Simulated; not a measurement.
# Ca15O16, r2SCAN: a self-consistent calculation at fixed positions

Program: an electronic-structure code (development build), plane waves with its own PAW datasets. The cell is a crystal's, with a point defect. It was generated, and needn't be a real material.

## Input

Lengths are in Å, energies in eV and positions fractional. Keys for the starting density, mixing and convergence are left out.

```yaml
crystal:
  lattice:
    - [-4.76490799, 4.76490799, 4.76490799]
    - [4.76490799, -4.76490799, 4.76490799]
    - [4.76490799, 4.76490799, -4.76490799]
  atoms:
    - { symbol: Ca, position: [0.0, 0.25, 0.75] }
    - { symbol: Ca, position: [0.0, 0.5, 0.5] }
    - { symbol: Ca, position: [0.0, 0.75, 0.25] }
    - { symbol: Ca, position: [0.25, 0.0, 0.75] }
    - { symbol: Ca, position: [0.25, 0.25, 0.5] }
    - { symbol: Ca, position: [0.25, 0.5, 0.25] }
    - { symbol: Ca, position: [0.25, 0.75, 0.0] }
    - { symbol: Ca, position: [0.5, 0.0, 0.5] }
    - { symbol: Ca, position: [0.5, 0.25, 0.25] }
    - { symbol: Ca, position: [0.5, 0.5, 0.0] }
    - { symbol: Ca, position: [0.5, 0.75, 0.75] }
    - { symbol: Ca, position: [0.75, 0.0, 0.25] }
    - { symbol: Ca, position: [0.75, 0.25, 0.0] }
    - { symbol: Ca, position: [0.75, 0.5, 0.75] }
    - { symbol: Ca, position: [0.75, 0.75, 0.5] }
    - { symbol: O, position: [0.5, 0.5, 0.5] }
    - { symbol: O, position: [0.5, 0.75, 0.25] }
    - { symbol: O, position: [0.5, 0.0, 0.0] }
    - { symbol: O, position: [0.5, 0.25, 0.75] }
    - { symbol: O, position: [0.75, 0.5, 0.25] }
    - { symbol: O, position: [0.75, 0.75, 0.0], spin: 0.3333 }
    - { symbol: O, position: [0.75, 0.0, 0.75], spin: 0.3333 }
    - { symbol: O, position: [0.75, 0.25, 0.5] }
    - { symbol: O, position: [0.0, 0.5, 0.0] }
    - { symbol: O, position: [0.0, 0.75, 0.75], spin: 0.3333 }
    - { symbol: O, position: [0.0, 0.0, 0.5] }
    - { symbol: O, position: [0.0, 0.25, 0.25], spin: 0.3333 }
    - { symbol: O, position: [0.25, 0.5, 0.75] }
    - { symbol: O, position: [0.25, 0.75, 0.5] }
    - { symbol: O, position: [0.25, 0.0, 0.25], spin: 0.3333 }
    - { symbol: O, position: [0.25, 0.25, 0.0], spin: 0.3333 }
kpoints:
  mp_grid: { grid: [3, 3, 3], shift: [0.0, 0.0, 0.0] }
magnetization:
  spin_polarized: true
scf:
  occupations: { method: fermi_dirac }
hamiltonian:
  pseudopotentials: { kind: paw }
  xc: r2scan
basis:
  ecutwfc: 500
```

## Result

- Free energy: -36473.9913 eV per cell, -1176.5804 eV per atom (its zero depends on the PAW datasets)
- Energy extrapolated to zero smearing: -36473.8941 eV per cell
- Valence electrons: 246
- k-points at the start of the run: 4
- Spin: collinear

Electrons near each atom are the smooth valence density's integral over a sphere (radii in Å: Ca 1.40, O 0.95). The spheres may overlap, only waves up to 11 Å⁻¹ are summed, and the values aren't ionic charges. The spin moments are the program's own, from other spheres that don't overlap.

| Atom | Electrons | Spin moment, μB |
|---|---|---|
| Ca 1 | 8.66 | 0.00 |
| Ca 2 | 8.68 | 0.00 |
| Ca 3 | 8.66 | 0.00 |
| Ca 4 | 8.66 | 0.00 |
| Ca 5 | 8.66 | 0.00 |
| Ca 6 | 8.66 | 0.00 |
| Ca 7 | 8.66 | 0.00 |
| Ca 8 | 8.68 | 0.00 |
| Ca 9 | 8.66 | 0.00 |
| Ca 10 | 8.68 | 0.00 |
| Ca 11 | 8.66 | 0.00 |
| Ca 12 | 8.66 | 0.00 |
| Ca 13 | 8.66 | 0.00 |
| Ca 14 | 8.66 | 0.00 |
| Ca 15 | 8.66 | 0.00 |
| O 16 | 5.71 | 0.00 |
| O 17 | 5.71 | 0.02 |
| O 18 | 5.71 | 0.00 |
| O 19 | 5.71 | 0.02 |
| O 20 | 5.71 | 0.02 |
| O 21 | 5.61 | 0.30 |
| O 22 | 5.61 | 0.30 |
| O 23 | 5.71 | 0.02 |
| O 24 | 5.71 | 0.00 |
| O 25 | 5.61 | 0.30 |
| O 26 | 5.71 | 0.00 |
| O 27 | 5.61 | 0.30 |
| O 28 | 5.71 | 0.02 |
| O 29 | 5.71 | 0.02 |
| O 30 | 5.61 | 0.30 |
| O 31 | 5.61 | 0.30 |

Long-wave Fourier components of the smooth valence density, as the integral over the cell of the density times exp(-iG·r), in electrons:

| h k l | d, Å | Re | Im |
|---|---|---|---|
| 0 0 1 | 6.739 | -8.52 | 0.00 |
| 0 1 0 | 6.739 | -8.52 | 0.00 |
| 0 1 -1 | 6.739 | -8.52 | 0.00 |
| 1 0 0 | 6.739 | -8.52 | 0.00 |
| 1 0 -1 | 6.739 | -8.52 | 0.00 |
| 1 -1 0 | 6.739 | -8.52 | 0.00 |
| 1 1 -1 | 4.765 | -7.63 | 0.00 |
| 1 -1 1 | 4.765 | -7.63 | 0.00 |
| 1 -1 -1 | 4.765 | -7.63 | 0.00 |
| 2 -1 -1 | 3.890 | -6.65 | 0.00 |
| 0 1 1 | 3.890 | -6.65 | 0.00 |
| 0 1 -2 | 3.890 | -6.65 | 0.00 |
| 0 2 -1 | 3.890 | -6.65 | 0.00 |
| 1 0 1 | 3.890 | -6.65 | 0.00 |

This state isn't known to be the ground state.
